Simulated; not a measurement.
# B2Os3Lu, r2SCAN: a self-consistent calculation at fixed positions

Program: an electronic-structure code (development build), plane waves with its own PAW datasets. The cell is strained, with displaced atoms. It was generated, and needn't be a real material.

## Input

Lengths are in Å, energies in eV and positions fractional. Keys for the starting density, mixing and convergence are left out.

```yaml
crystal:
  lattice:
    - [5.706563, -0.081359, 0.03646]
    - [-2.923741, 4.977279, 0.048714]
    - [0.020479, 0.043418, 3.046067]
  atoms:
    - { symbol: B, position: [0.377559, 0.687993, 0.952325] }
    - { symbol: B, position: [0.675869, 0.37054, 0.014656] }
    - { symbol: Os, position: [0.466775, 0.992938, 0.543495] }
    - { symbol: Os, position: [0.492739, 0.519229, 0.516707] }
    - { symbol: Os, position: [0.985091, 0.462013, 0.542177] }
    - { symbol: Lu, position: [0.996257, 0.982469, 0.023756] }
kpoints:
  mp_grid: { grid: [4, 4, 6], shift: [0.0, 0.0, 0.0] }
magnetization:
  spin_polarized: false
scf:
  occupations: { method: tetrahedron }
  lower_state_search: "off"
hamiltonian:
  pseudopotentials: { kind: paw }
  xc: r2scan
basis:
  ecutwfc: 500
```

## Result

- Free energy: -49250.5360 eV per cell, -8208.4227 eV per atom (its zero depends on the PAW datasets)
- Valence electrons: 79
- k-points at the start of the run: 52
- Spin: not polarised

Electrons near each atom are the smooth valence density's integral over a sphere (radii in Å: B 1.15, Os 1.40, Lu 1.40). The spheres may overlap, only waves up to 11 Å⁻¹ are summed, and the values aren't ionic charges.

| Atom | Electrons |
|---|---|
| B 1 | 3.46 |
| B 2 | 3.07 |
| Os 3 | 15.04 |
| Os 4 | 15.22 |
| Os 5 | 14.99 |
| Lu 6 | 22.86 |

Long-wave Fourier components of the smooth valence density, as its integral over the cell times exp(-iG·r), in electrons:

| h k l | d, Å | Re | Im |
|---|---|---|---|
| 1 -1 0 | 5.001 | 6.86 | 0.02 |
| 0 1 0 | 4.934 | 6.37 | 1.88 |
| 1 0 0 | 4.878 | 6.04 | -1.11 |
| 0 0 1 | 3.045 | -7.10 | 3.70 |
| 1 -2 0 | 2.886 | 9.80 | -9.61 |
| 2 -1 0 | 2.852 | 9.82 | 0.22 |
| 1 1 0 | 2.814 | 10.7 | -4.33 |
| 0 1 1 | 2.624 | 22.0 | -0.71 |
| 1 0 1 | 2.613 | 22.5 | -1.61 |
| 1 -1 -1 | 2.603 | 22.5 | 3.19 |
| 1 -1 1 | 2.598 | 21.0 | -8.21 |
| 0 1 -1 | 2.559 | 21.3 | 5.38 |
| 1 0 -1 | 2.554 | 20.8 | 5.09 |
| 2 -2 0 | 2.501 | 34.3 | 0.05 |

This state isn't known to be the ground state.
